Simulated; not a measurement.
# Ru4Sn16Mg4, a composed functional: a self-consistent calculation at fixed positions

Program: an electronic-structure code (development build), plane waves with its own PAW datasets. The cell is strained, with displaced atoms. It was generated, and needn't be a real material.

## Input

Lengths are in Å, energies in eV and positions fractional. Keys for the starting density, mixing and convergence are left out.

```yaml
crystal:
  lattice:
    - [-3.323436, 3.451122, 5.621648]
    - [6.728666, 0.071043, 0.006488]
    - [3.465522, 10.242596, -5.469067]
  atoms:
    - { symbol: Ru, position: [0.362908, 0.255577, 0.884744] }
    - { symbol: Ru, position: [0.890753, 0.249455, 0.385939] }
    - { symbol: Ru, position: [0.0641, 0.751568, 0.622998] }
    - { symbol: Ru, position: [0.559092, 0.70281, 0.147628] }
    - { symbol: Sn, position: [0.229173, 0.535835, 0.494461] }
    - { symbol: Sn, position: [0.707004, 0.541776, 0.00563] }
    - { symbol: Sn, position: [0.133042, 0.042404, 0.407808] }
    - { symbol: Sn, position: [0.617793, 0.974159, 0.892335] }
    - { symbol: Sn, position: [0.358592, 0.210872, 0.658057] }
    - { symbol: Sn, position: [0.830763, 0.224252, 0.113386] }
    - { symbol: Sn, position: [0.496125, 0.676388, 0.744971] }
    - { symbol: Sn, position: [0.946832, 0.682399, 0.25873] }
    - { symbol: Sn, position: [0.012702, 0.274575, 0.749846] }
    - { symbol: Sn, position: [0.549124, 0.298196, 0.285402] }
    - { symbol: Sn, position: [0.113633, 0.770793, 0.860909] }
    - { symbol: Sn, position: [0.695982, 0.771801, 0.363473] }
    - { symbol: Sn, position: [0.351212, 0.939123, 0.099777] }
    - { symbol: Sn, position: [0.860581, 0.963263, 0.605892] }
    - { symbol: Sn, position: [0.224526, 0.436957, 0.993764] }
    - { symbol: Sn, position: [0.765181, 0.444413, 0.532066] }
    - { symbol: Mg, position: [0.970938, 0.918836, 0.028301] }
    - { symbol: Mg, position: [0.483223, 0.986516, 0.525108] }
    - { symbol: Mg, position: [0.25919, 0.512218, 0.247062] }
    - { symbol: Mg, position: [0.783529, 0.555257, 0.764876] }
kpoints:
  mp_grid: { grid: [3, 3, 2], shift: [0.5, 0.5, 0.5] }
magnetization:
  spin_polarized: false
scf:
  occupations: { method: fermi_dirac }
  lower_state_search: "off"
hamiltonian:
  pseudopotentials: { kind: paw }
  xc: { exchange: { slater: 0.48, pbe: 0.52 }, correlation: lyp }
basis:
  ecutwfc: 420
```

## Result

- Free energy: -125587.6114 eV per cell, -5232.8171 eV per atom (its zero depends on the PAW datasets)
- Energy extrapolated to zero smearing: -125587.4651 eV per cell
- Valence electrons: 328
- k-points at the start of the run: 9
- Spin: not polarised

Electrons near each atom are the smooth valence density's integral over a sphere (radii in Å: Ru 1.40, Sn 1.40, Mg 1.40). The spheres may overlap, only waves up to 11 Å⁻¹ are summed, and the values aren't ionic charges.

| Atom | Electrons |
|---|---|
| Ru 1 | 15.15 |
| Ru 2 | 15.13 |
| Ru 3 | 15.33 |
| Ru 4 | 15.29 |
| Sn 5 | 12.28 |
| Sn 6 | 12.47 |
| Sn 7 | 12.40 |
| Sn 8 | 12.27 |
| Sn 9 | 12.32 |
| Sn 10 | 12.31 |
| Sn 11 | 12.47 |
| Sn 12 | 12.45 |
| Sn 13 | 12.29 |
| Sn 14 | 12.35 |
| Sn 15 | 12.38 |
| Sn 16 | 12.39 |
| Sn 17 | 12.38 |
| Sn 18 | 12.57 |
| Sn 19 | 12.40 |
| Sn 20 | 12.41 |
| Mg 21 | 9.19 |
| Mg 22 | 9.05 |
| Mg 23 | 9.43 |
| Mg 24 | 9.43 |

Long-wave Fourier components of the smooth valence density, as its integral over the cell times exp(-iG·r), in electrons:

| h k l | d, Å | Re | Im |
|---|---|---|---|
| 0 0 1 | 11.557 | -2.50 | 4.93 |
| 1 0 0 | 6.604 | 7.30 | 7.92 |
| 1 0 1 | 5.895 | -6.44 | -1.59 |
| 0 1 1 | 5.891 | -3.29 | 11.9 |
| 1 -1 0 | 5.796 | 12.3 | -4.90 |
| 0 0 2 | 5.779 | 6.27 | -1.85 |
| 0 1 0 | 5.767 | -11.9 | 9.92 |
| 1 -1 -1 | 5.759 | -3.64 | -1.69 |
| 1 0 -1 | 5.586 | -42.0 | -10.9 |
| 0 1 2 | 4.849 | 36.6 | -9.67 |
| 1 -1 1 | 4.748 | 17.8 | 9.29 |
| 1 -1 -2 | 4.688 | -7.19 | -7.32 |
| 0 1 -1 | 4.648 | -5.32 | 0.36 |
| 1 0 2 | 4.490 | 9.02 | -2.41 |

This state isn't known to be the ground state.
